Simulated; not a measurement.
# GaTiFe2, PBE: a self-consistent calculation at fixed positions

Program: an electronic-structure code (development build), plane waves with its own PAW datasets. The cell is strained, with displaced atoms. It was generated, and needn't be a real material.

## Input

Lengths are in Å, energies in eV and positions fractional. Keys for the starting density, mixing and convergence are left out.

```yaml
crystal:
  lattice:
    - [-0.028073, 2.942319, 2.925959]
    - [2.876689, 0.034859, 2.863026]
    - [2.907027, 2.909725, 0.004521]
  atoms:
    - { symbol: Ga, position: [0.016237, 0.948665, 0.974324] }
    - { symbol: Ti, position: [0.514741, 0.490924, 0.530623] }
    - { symbol: Fe, position: [0.324759, 0.27612, 0.219399] }
    - { symbol: Fe, position: [0.838433, 0.69092, 0.743525] }
kpoints:
  mp_grid: { grid: [5, 5, 5], shift: [0.5, 0.5, 0.0] }
magnetization:
  spin_polarized: false
scf:
  occupations: { method: fermi_dirac }
  lower_state_search: "off"
hamiltonian:
  pseudopotentials: { kind: paw }
  xc: pbe
basis:
  ecutwfc: 420
```

## Result

- Free energy: -15244.0314 eV per cell, -3811.0079 eV per atom (its zero depends on the PAW datasets)
- Energy extrapolated to zero smearing: -15243.9691 eV per cell
- Valence electrons: 57
- k-points at the start of the run: 63
- Spin: not polarised

Electrons near each atom are the smooth valence density's integral over a sphere (radii in Å: Ga 1.40, Ti 1.40, Fe 1.40). The spheres may overlap, only waves up to 11 Å⁻¹ are summed, and the values aren't ionic charges.

| Atom | Electrons |
|---|---|
| Ga 1 | 12.77 |
| Ti 2 | 11.48 |
| Fe 3 | 16.21 |
| Fe 4 | 16.18 |

Long-wave Fourier components of the smooth valence density, as the integral over the cell of the density times exp(-iG·r), in electrons:

| h k l | d, Å | Re | Im |
|---|---|---|---|
| 1 0 0 | 3.399 | 2.58 | -0.79 |
| 1 1 1 | 3.355 | 4.67 | 4.36 |
| 0 0 1 | 3.348 | 3.57 | 3.31 |
| 0 1 0 | 3.302 | -5.22 | 1.94 |
| 1 0 1 | 2.908 | -4.87 | 7.19 |
| 0 1 1 | 2.905 | -6.63 | -1.65 |
| 1 1 0 | 2.891 | -4.27 | 10.5 |
| 2 1 1 | 2.075 | 23.5 | -12.0 |
| 1 0 -1 | 2.070 | 25.8 | -11.5 |
| 1 1 2 | 2.057 | 27.4 | -1.37 |
| 1 -1 0 | 2.054 | 24.7 | -13.1 |
| 1 2 1 | 2.029 | 25.4 | 0.76 |
| 0 1 -1 | 2.027 | 27.6 | 2.12 |
| 2 0 1 | 1.766 | 1.06 | 3.12 |

This state isn't known to be the ground state. Spin polarisation was switched off, and a magnetic state may lie much lower.
